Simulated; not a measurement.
# Si2N, a composed functional: a self-consistent calculation at fixed positions

Program: an electronic-structure code (development build), plane waves with its own PAW datasets. The cell is a known structure type with other elements put in, at an estimated volume. It was generated, and needn't be a real material.

## Input

Lengths are in Å, energies in eV and positions fractional. Keys for the starting density, mixing and convergence are left out.

```yaml
crystal:
  lattice:
    - [3.263751, 0.0, 0.0]
    - [-1.631876, 2.826492, 0.0]
    - [0.0, 0.0, 3.850401]
  atoms:
    - { symbol: Si, position: [0.3333, 0.6667, 0.5] }
    - { symbol: Si, position: [0.6666, 0.3333, 0.5] }
    - { symbol: "N", position: [0.0, 0.0, 0.0] }
kpoints:
  mp_grid: { grid: [6, 6, 5], shift: [0.0, 0.0, 0.5] }
magnetization:
  spin_polarized: false
scf:
  occupations: { method: fermi_dirac }
  lower_state_search: "off"
hamiltonian:
  pseudopotentials: { kind: paw }
  xc: { exchange: { slater: 0.34, rpw86: 0.66 }, correlation: pbe }
basis:
  ecutwfc: 420
```

## Result

- Free energy: -1631.2476 eV per cell, -543.7492 eV per atom (its zero depends on the PAW datasets)
- Energy extrapolated to zero smearing: -1631.2152 eV per cell
- Valence electrons: 13
- k-points at the start of the run: 39
- Spin: not polarised

Electrons near each atom are the smooth valence density's integral over a sphere (radii in Å: Si 1.40, N 1.02). The spheres may overlap, only waves up to 11 Å⁻¹ are summed, and the values aren't ionic charges.

| Atom | Electrons |
|---|---|
| Si 1 | 4.67 |
| Si 2 | 4.67 |
| N 3 | 4.37 |

Long-wave Fourier components of the smooth valence density, as its integral over the cell times exp(-iG·r), in electrons:

| h k l | d, Å | Re | Im |
|---|---|---|---|
| 0 0 1 | 3.850 | 0.11 | 0.00 |
| 0 1 0 | 2.826 | 2.19 | 0.00 |
| 1 0 0 | 2.826 | 2.19 | 0.00 |
| 1 -1 0 | 2.826 | 2.19 | 0.00 |
| 0 1 1 | 2.279 | 2.84 | 0.00 |
| 0 1 -1 | 2.279 | 2.84 | 0.00 |
| 1 0 1 | 2.279 | 2.84 | 0.00 |
| 1 0 -1 | 2.279 | 2.84 | 0.00 |
| 1 -1 1 | 2.279 | 2.84 | 0.00 |
| 1 -1 -1 | 2.279 | 2.84 | 0.00 |
| 0 0 2 | 1.925 | 2.40 | 0.00 |
| 1 -2 0 | 1.632 | 0.63 | 0.00 |
| 1 1 0 | 1.632 | 0.63 | 0.00 |
| 2 -1 0 | 1.632 | 0.63 | 0.00 |

This state isn't known to be the ground state.
